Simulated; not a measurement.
# Mn4F8, r2SCAN: a self-consistent calculation at fixed positions

Program: an electronic-structure code (development build), plane waves with its own PAW datasets. The cell is a known structure type with other elements put in, at an estimated volume. It was generated, and needn't be a real material.

## Input

Lengths are in Å, energies in eV and positions fractional. Keys for the starting density, mixing and convergence are left out.

```yaml
crystal:
  lattice:
    - [4.779973, 0.0, 3.234631]
    - [0.0, 4.779973, 0.0]
    - [4.779973, 0.0, -3.234631]
  atoms:
    - { symbol: Mn, position: [0.0, 0.0, 0.0], spin: -4.5 }
    - { symbol: Mn, position: [0.5, 0.0, 0.5], spin: -4.5 }
    - { symbol: Mn, position: [0.0, 0.5, 0.5], spin: 4.5 }
    - { symbol: Mn, position: [0.5, 0.5, 0.0], spin: -4.5 }
    - { symbol: F, position: [0.1526, 0.3052, 0.1526] }
    - { symbol: F, position: [0.6526, 0.3052, 0.6526] }
    - { symbol: F, position: [0.3474, 0.8052, 0.8474] }
    - { symbol: F, position: [0.8474, 0.8052, 0.3474] }
    - { symbol: F, position: [0.3474, 0.6948, 0.3474] }
    - { symbol: F, position: [0.8474, 0.6948, 0.8474] }
    - { symbol: F, position: [0.1526, 0.1948, 0.6526] }
    - { symbol: F, position: [0.6526, 0.1948, 0.1526] }
kpoints:
  mp_grid: { grid: [4, 4, 4], shift: [0.5, 0.0, 0.5] }
magnetization:
  spin_polarized: true
scf:
  occupations: { method: fermi_dirac, width: 0.1004 }
hamiltonian:
  pseudopotentials: { kind: paw }
  xc: r2scan
basis:
  ecutwfc: 500
```

## Result

- Free energy: -22105.3161 eV per cell, -1842.1097 eV per atom (its zero depends on the PAW datasets)
- Energy extrapolated to zero smearing: -22105.3161 eV per cell
- Valence electrons: 116
- k-points at the start of the run: 22
- Spin: collinear
- Total spin moment of the cell: about -10.0 μB

Electrons near each atom are the smooth valence density's integral over a sphere (radii in Å: Mn 1.40, F 0.96). The spheres may overlap, only waves up to 11 Å⁻¹ are summed, and the values aren't ionic charges. The spin moments are the program's own, from other spheres that don't overlap.

| Atom | Electrons | Spin moment, μB |
|---|---|---|
| Mn 1 | 14.27 | -4.19 |
| Mn 2 | 14.27 | -4.19 |
| Mn 3 | 14.27 | 4.17 |
| Mn 4 | 14.27 | -4.20 |
| F 5 | 6.79 | -0.04 |
| F 6 | 6.79 | -0.04 |
| F 7 | 6.79 | -0.10 |
| F 8 | 6.78 | -0.03 |
| F 9 | 6.79 | -0.04 |
| F 10 | 6.79 | -0.04 |
| F 11 | 6.78 | -0.03 |
| F 12 | 6.79 | -0.10 |

Long-wave Fourier components of the smooth valence density, as its integral over the cell times exp(-iG·r), in electrons:

| h k l | d, Å | Re | Im |
|---|---|---|---|
| 1 1 1 | 3.380 | 49.2 | 0.00 |
| 1 -1 1 | 3.380 | 49.2 | 0.00 |
| 0 0 2 | 2.679 | 24.6 | 0.00 |
| 1 1 -1 | 2.679 | 24.6 | 0.00 |
| 1 -1 -1 | 2.679 | 24.6 | 0.00 |
| 2 0 0 | 2.679 | 24.6 | 0.00 |
| 2 0 2 | 2.390 | 6.63 | 0.00 |
| 0 2 0 | 2.390 | 6.63 | 0.00 |
| 0 1 2 | 2.337 | -33.1 | 0.00 |
| 0 1 -2 | 2.337 | 33.1 | 0.00 |
| 2 1 0 | 2.337 | -33.1 | 0.00 |
| 2 -1 0 | 2.337 | 33.1 | 0.00 |
| 2 1 2 | 2.138 | 20.7 | 0.00 |
| 2 -1 2 | 2.138 | -20.7 | 0.00 |

A later search on this cell and these settings reached a state 7.0 meV per atom lower, so the state above isn't the ground state.
